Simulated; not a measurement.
# Sr2F2Zn2P2, r2SCAN: a self-consistent calculation at fixed positions

Program: an electronic-structure code (development build), plane waves with its own PAW datasets. The cell is strained, with displaced atoms. It was generated, and needn't be a real material.

## Input

Lengths are in Å, energies in eV and positions fractional. Keys for the starting density, mixing and convergence are left out.

```yaml
crystal:
  lattice:
    - [4.166462, -0.088998, 0.049762]
    - [-0.088998, 3.917364, -0.03239]
    - [0.111229, -0.072399, 9.036337]
  atoms:
    - { symbol: Sr, position: [0.264251, 0.261681, 0.343488] }
    - { symbol: Sr, position: [0.751312, 0.706684, 0.642817] }
    - { symbol: F, position: [0.169772, 0.711399, 0.477038] }
    - { symbol: F, position: [0.758812, 0.254487, 0.508301] }
    - { symbol: Zn, position: [0.245689, 0.757105, 0.007027] }
    - { symbol: Zn, position: [0.740763, 0.245888, 0.994937] }
    - { symbol: P, position: [0.749853, 0.799405, 0.177663] }
    - { symbol: P, position: [0.306616, 0.249648, 0.845016] }
kpoints:
  mp_grid: { grid: [4, 5, 2], shift: [0.5, 0.0, 0.5] }
magnetization:
  spin_polarized: false
scf:
  occupations: { method: gaussian, width: 0.2844 }
  lower_state_search: "off"
hamiltonian:
  pseudopotentials: { kind: paw }
  xc: r2scan
basis:
  ecutwfc: 500
```

## Result

- Free energy: -16909.3571 eV per cell, -2113.6696 eV per atom (its zero depends on the PAW datasets)
- Energy extrapolated to zero smearing: -16909.3571 eV per cell
- Valence electrons: 68
- k-points at the start of the run: 20
- Spin: not polarised

Electrons near each atom are the smooth valence density's integral over a sphere (radii in Å: Sr 1.40, F 0.96, Zn 1.40, P 1.39). The spheres may overlap, only waves up to 11 Å⁻¹ are summed, and the values aren't ionic charges.

| Atom | Electrons |
|---|---|
| Sr 1 | 8.12 |
| Sr 2 | 8.15 |
| F 3 | 6.80 |
| F 4 | 6.80 |
| Zn 5 | 11.31 |
| Zn 6 | 11.37 |
| P 7 | 4.55 |
| P 8 | 4.63 |

Long-wave Fourier components of the smooth valence density, as its integral over the cell times exp(-iG·r), in electrons:

| h k l | d, Å | Re | Im |
|---|---|---|---|
| 0 0 1 | 9.034 | 3.27 | -1.58 |
| 0 0 2 | 4.517 | 25.0 | 1.03 |
| 1 0 0 | 4.162 | 1.46 | 0.99 |
| 0 1 0 | 3.914 | -2.14 | -0.54 |
| 1 0 1 | 3.815 | -10.5 | -2.27 |
| 1 0 -1 | 3.747 | 2.71 | -0.69 |
| 0 1 -1 | 3.612 | 6.44 | 0.97 |
| 0 1 1 | 3.571 | 1.08 | -1.77 |
| 1 0 2 | 3.098 | 16.2 | 0.74 |
| 1 0 -2 | 3.025 | -9.64 | 1.47 |
| 0 0 3 | 3.011 | 11.5 | 0.15 |
| 0 1 -2 | 2.981 | -11.5 | -0.04 |
| 0 1 2 | 2.936 | 9.72 | 0.13 |
| 1 -1 0 | 2.916 | -15.3 | -3.54 |

This state isn't known to be the ground state.
